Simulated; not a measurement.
# Sc4Si4, a composed functional: a self-consistent calculation at fixed positions

Program: an electronic-structure code (development build), plane waves with its own PAW datasets. The cell is a known structure type with other elements put in, then strained and with its atoms displaced. It was generated, and needn't be a real material.

## Input

Lengths are in Å, energies in eV and positions fractional. Keys for the starting density, mixing and convergence are left out.

```yaml
crystal:
  lattice:
    - [4.115757, -0.045344, 0.015841]
    - [2.125525, -6.156882, 0.029493]
    - [-0.023632, 0.021572, -6.255021]
  atoms:
    - { symbol: Sc, position: [0.500898, 0.13715, 0.807356] }
    - { symbol: Sc, position: [0.558048, 0.832881, 0.259255] }
    - { symbol: Si, position: [0.003184, 0.83003, 0.944455] }
    - { symbol: Si, position: [0.910084, 0.169792, 0.467451] }
    - { symbol: Si, position: [0.875816, 0.193606, 0.057773] }
    - { symbol: Si, position: [0.141253, 0.78559, 0.585923] }
    - { symbol: Sc, position: [0.717046, 0.555471, 0.762121] }
    - { symbol: Sc, position: [0.317434, 0.469115, 0.253309] }
kpoints:
  mp_grid: { grid: [5, 3, 3], shift: [0.5, 0.0, 0.5] }
magnetization:
  spin_polarized: false
scf:
  occupations: { method: cold, width: 0.252 }
  lower_state_search: "off"
hamiltonian:
  pseudopotentials: { kind: paw }
  xc: { exchange: r2scan, correlation: pbesol }
basis:
  ecutwfc: 500
```

## Result

- Free energy: -11144.9051 eV per cell, -1393.1131 eV per atom (its zero depends on the PAW datasets)
- Energy extrapolated to zero smearing: -11144.8962 eV per cell
- Valence electrons: 60
- k-points at the start of the run: 23
- Spin: not polarised

Electrons near each atom are the smooth valence density's integral over a sphere (radii in Å: Sc 1.40, Si 1.40). The spheres may overlap, only waves up to 11 Å⁻¹ are summed, and the values aren't ionic charges.

| Atom | Electrons |
|---|---|
| Sc 1 | 9.73 |
| Sc 2 | 9.46 |
| Si 3 | 3.72 |
| Si 4 | 3.31 |
| Si 5 | 3.64 |
| Si 6 | 3.58 |
| Sc 7 | 9.51 |
| Sc 8 | 9.46 |

Long-wave Fourier components of the smooth valence density, as its integral over the cell times exp(-iG·r), in electrons:

| h k l | d, Å | Re | Im |
|---|---|---|---|
| 0 0 1 | 6.255 | 3.44 | 0.33 |
| 0 1 0 | 6.133 | -2.71 | 2.51 |
| 0 1 -1 | 4.394 | -4.06 | -3.91 |
| 0 1 1 | 4.364 | 7.06 | -1.00 |
| 1 1 0 | 3.927 | -4.00 | 1.70 |
| 1 0 0 | 3.876 | -13.4 | 4.23 |
| 1 1 -1 | 3.340 | -4.90 | 3.49 |
| 1 1 1 | 3.312 | 1.28 | 1.08 |
| 1 0 -1 | 3.302 | 7.70 | 0.01 |
| 1 0 1 | 3.287 | -11.2 | 3.41 |
| 0 0 2 | 3.127 | -20.4 | 5.69 |
| 0 2 0 | 3.067 | 3.17 | -2.88 |
| 1 2 0 | 2.933 | 3.86 | -0.79 |
| 1 -1 0 | 2.869 | 1.08 | 1.35 |

This state isn't known to be the ground state.
